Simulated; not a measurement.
# KSi3Se7, PBE: a self-consistent calculation at fixed positions

Program: an electronic-structure code (development build), plane waves with its own PAW datasets. The cell is a known structure type with other elements put in, at an estimated volume, with no exact symmetry. It was generated, and needn't be a real material.

## Input

Lengths are in Å, energies in eV and positions fractional. Keys for the starting density, mixing and convergence are left out.

```yaml
crystal:
  lattice:
    - [-0.12000776, 5.1915657, 0.03899615]
    - [5.52273253, -2.6924869, 4.17136525]
    - [5.70575599, 2.43508132, -4.56742036]
  atoms:
    - { symbol: K, position: [0.991676, 0.995423, 0.99773] }
    - { symbol: Si, position: [0.394948, 0.626079, 0.845926] }
    - { symbol: Si, position: [0.380879, 0.130495, 0.390465] }
    - { symbol: Si, position: [0.094441, 0.593716, 0.412216] }
    - { symbol: Se, position: [0.705178, 0.804704, 0.389406] }
    - { symbol: Se, position: [0.701533, 0.604191, 0.200122] }
    - { symbol: Se, position: [0.038572, 0.271984, 0.191134] }
    - { symbol: Se, position: [0.050476, 0.814241, 0.723845] }
    - { symbol: Se, position: [0.486373, 0.293051, 0.719185] }
    - { symbol: Se, position: [0.080718, 0.290216, 0.710581] }
    - { symbol: Se, position: [0.434181, 0.940229, 0.058592] }
kpoints:
  mp_grid: { grid: [4, 3, 3], shift: [0.5, 0.5, 0.5] }
magnetization:
  spin_polarized: false
scf:
  occupations: { method: fermi_dirac }
hamiltonian:
  pseudopotentials: { kind: paw }
  xc: pbe
basis:
  ecutwfc: 420
```

## Result

- Free energy: -41722.3600 eV per cell, -3792.9418 eV per atom (its zero depends on the PAW datasets)
- Energy extrapolated to zero smearing: -41722.2363 eV per cell
- Valence electrons: 133
- k-points at the start of the run: 18
- Spin: not polarised

Electrons near each atom are the smooth valence density's integral over a sphere (radii in Å: K 1.40, Si 1.40, Se 1.40). The spheres may overlap, only waves up to 11 Å⁻¹ are summed, and the values aren't ionic charges.

| Atom | Electrons |
|---|---|
| K 1 | 8.41 |
| Si 2 | 2.61 |
| Si 3 | 2.60 |
| Si 4 | 2.63 |
| Se 5 | 15.07 |
| Se 6 | 15.04 |
| Se 7 | 14.78 |
| Se 8 | 14.82 |
| Se 9 | 15.19 |
| Se 10 | 15.19 |
| Se 11 | 14.89 |

Long-wave Fourier components of the smooth valence density, as its integral over the cell times exp(-iG·r), in electrons:

| h k l | d, Å | Re | Im |
|---|---|---|---|
| 0 0 1 | 7.145 | 8.19 | -0.15 |
| 0 1 0 | 6.680 | 8.41 | 0.58 |
| 0 1 1 | 5.600 | 29.2 | -0.79 |
| 1 -1 0 | 4.790 | 24.0 | 0.18 |
| 1 0 1 | 4.628 | 24.4 | 0.20 |
| 1 0 0 | 4.488 | 9.36 | 1.47 |
| 1 -1 1 | 4.439 | 9.56 | -2.94 |
| 0 1 -1 | 4.381 | -5.11 | -4.17 |
| 1 -1 -1 | 3.637 | -28.3 | 3.12 |
| 0 0 2 | 3.572 | -34.2 | -21.3 |
| 0 1 2 | 3.523 | 6.17 | 21.7 |
| 1 -2 0 | 3.485 | -29.1 | -3.58 |
| 1 0 2 | 3.473 | -28.3 | -5.47 |
| 1 1 1 | 3.381 | -27.5 | 4.49 |

This state isn't known to be the ground state.
